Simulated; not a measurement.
# RhNCe, r2SCAN: a self-consistent calculation at fixed positions

Program: an electronic-structure code (development build), plane waves with its own PAW datasets. The cell is a known structure type with other elements put in, at an estimated volume. It was generated, and needn't be a real material.

## Input

Lengths are in Å, energies in eV and positions fractional. Keys for the starting density, mixing and convergence are left out.

```yaml
crystal:
  lattice:
    - [2.283496, 3.955126, 0.0]
    - [-2.283496, 3.955126, 0.0]
    - [0.0, 0.0, 4.302062]
  atoms:
    - { symbol: Rh, position: [0.6667, 0.6666, 0.0] }
    - { symbol: "N", position: [0.6667, 0.6666, 0.5] }
    - { symbol: Ce, position: [0.0, 0.0, 0.5] }
kpoints:
  mp_grid: { grid: [5, 5, 4], shift: [0.0, 0.0, 0.5] }
magnetization:
  spin_polarized: false
scf:
  occupations: { method: fermi_dirac }
  lower_state_search: "off"
hamiltonian:
  pseudopotentials: { kind: paw }
  xc: r2scan
basis:
  ecutwfc: 500
```

## Result

- Free energy: -13390.7089 eV per cell, -4463.5696 eV per atom (its zero depends on the PAW datasets)
- Energy extrapolated to zero smearing: -13390.5950 eV per cell
- Valence electrons: 34
- k-points at the start of the run: 18
- Spin: not polarised

Electrons near each atom are the smooth valence density's integral over a sphere (radii in Å: Rh 1.40, N 1.02, Ce 1.40). The spheres may overlap, only waves up to 11 Å⁻¹ are summed, and the values aren't ionic charges.

| Atom | Electrons |
|---|---|
| Rh 1 | 16.08 |
| N 2 | 4.70 |
| Ce 3 | 9.13 |

Long-wave Fourier components of the smooth valence density, as its integral over the cell times exp(-iG·r), in electrons:

| h k l | d, Å | Re | Im |
|---|---|---|---|
| 0 0 1 | 4.302 | 2.22 | 0.00 |
| 0 1 0 | 3.955 | -1.95 | 14.7 |
| 1 0 0 | 3.955 | -1.94 | 14.7 |
| 1 1 0 | 3.955 | -1.94 | -14.7 |
| 0 1 1 | 2.912 | -7.89 | 6.09 |
| 0 1 -1 | 2.912 | -7.89 | 6.09 |
| 1 0 1 | 2.912 | -7.89 | 6.09 |
| 1 0 -1 | 2.912 | -7.89 | 6.09 |
| 1 1 1 | 2.912 | -7.89 | -6.09 |
| 1 1 -1 | 2.912 | -7.89 | -6.09 |
| 1 2 0 | 2.284 | 12.9 | 0.01 |
| 1 -1 0 | 2.284 | 12.9 | -0.01 |
| 2 1 0 | 2.284 | 12.9 | 0.00 |
| 0 0 2 | 2.151 | 12.0 | 0.00 |

This state isn't known to be the ground state.
